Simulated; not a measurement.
# Li2AuSn, r2SCANh: a self-consistent calculation at fixed positions

Program: an electronic-structure code (development build), plane waves with its own PAW datasets. The cell is a crystal's, with a point defect. It was generated, and needn't be a real material.

## Input

Lengths are in Å, energies in eV and positions fractional. Keys for the starting density, mixing and convergence are left out.

```yaml
crystal:
  lattice:
    - [-0.06871, 3.397558, 3.245149]
    - [3.196535, 0.00122, 3.175219]
    - [3.211331, 3.342425, -0.013577]
  atoms:
    - { symbol: Li, position: [0.174603, 0.352859, 0.291609] }
    - { symbol: Au, position: [0.531578, 0.507471, 0.436149] }
    - { symbol: Sn, position: [0.058165, 0.060066, 0.997338] }
    - { symbol: Li, position: [0.701257, 0.82894, 0.762974] }
kpoints:
  mp_grid: { grid: [3, 3, 3], shift: [0, 0, 0] }
magnetization:
  spin_polarized: false
scf:
  occupations: { method: fermi_dirac, width: 0.0565 }
hamiltonian:
  pseudopotentials: { kind: paw }
  xc: r2scanh
basis:
  ecutwfc: 500
```

## Result

The hybrid ran on the mesh above. Its free energy and density were then corrected to a 5×5×5 mesh, by adding the change that an r2SCAN run showed between the two meshes.

- Free energy: -19612.2622 eV per cell, -4903.0655 eV per atom (its zero depends on the PAW datasets)
- Valence electrons: 39
- k-points at the start of the run: 14
- Spin: not polarised

Electrons near each atom are the smooth valence density's integral over a sphere (radii in Å: Li 1.40, Au 1.40, Sn 1.40). The spheres may overlap, only waves up to 11 Å⁻¹ are summed, and the values aren't ionic charges.

| Atom | Electrons |
|---|---|
| Li 1 | 3.00 |
| Au 2 | 17.87 |
| Sn 3 | 12.25 |
| Li 4 | 2.96 |

Long-wave Fourier components of the smooth valence density, as the integral over the cell of the density times exp(-iG·r), in electrons:

| h k l | d, Å | Re | Im |
|---|---|---|---|
| 1 0 0 | 3.854 | -4.31 | -0.58 |
| 0 0 1 | 3.771 | -3.50 | -5.21 |
| 1 1 1 | 3.746 | -6.15 | -8.66 |
| 0 1 0 | 3.744 | -5.14 | -2.74 |
| 1 0 1 | 3.369 | 17.2 | -1.32 |
| 0 1 1 | 3.237 | 17.0 | 3.98 |
| 1 1 0 | 3.216 | 14.6 | -8.15 |
| 1 -1 0 | 2.353 | 17.0 | 1.29 |
| 2 1 1 | 2.346 | 15.0 | -5.89 |
| 1 1 2 | 2.316 | 14.9 | -0.97 |
| 1 0 -1 | 2.311 | 15.6 | -5.60 |
| 0 1 -1 | 2.307 | 16.5 | -7.39 |
| 1 2 1 | 2.253 | 13.0 | -6.92 |
| 2 0 1 | 2.039 | -3.40 | -3.69 |

This state isn't known to be the ground state.
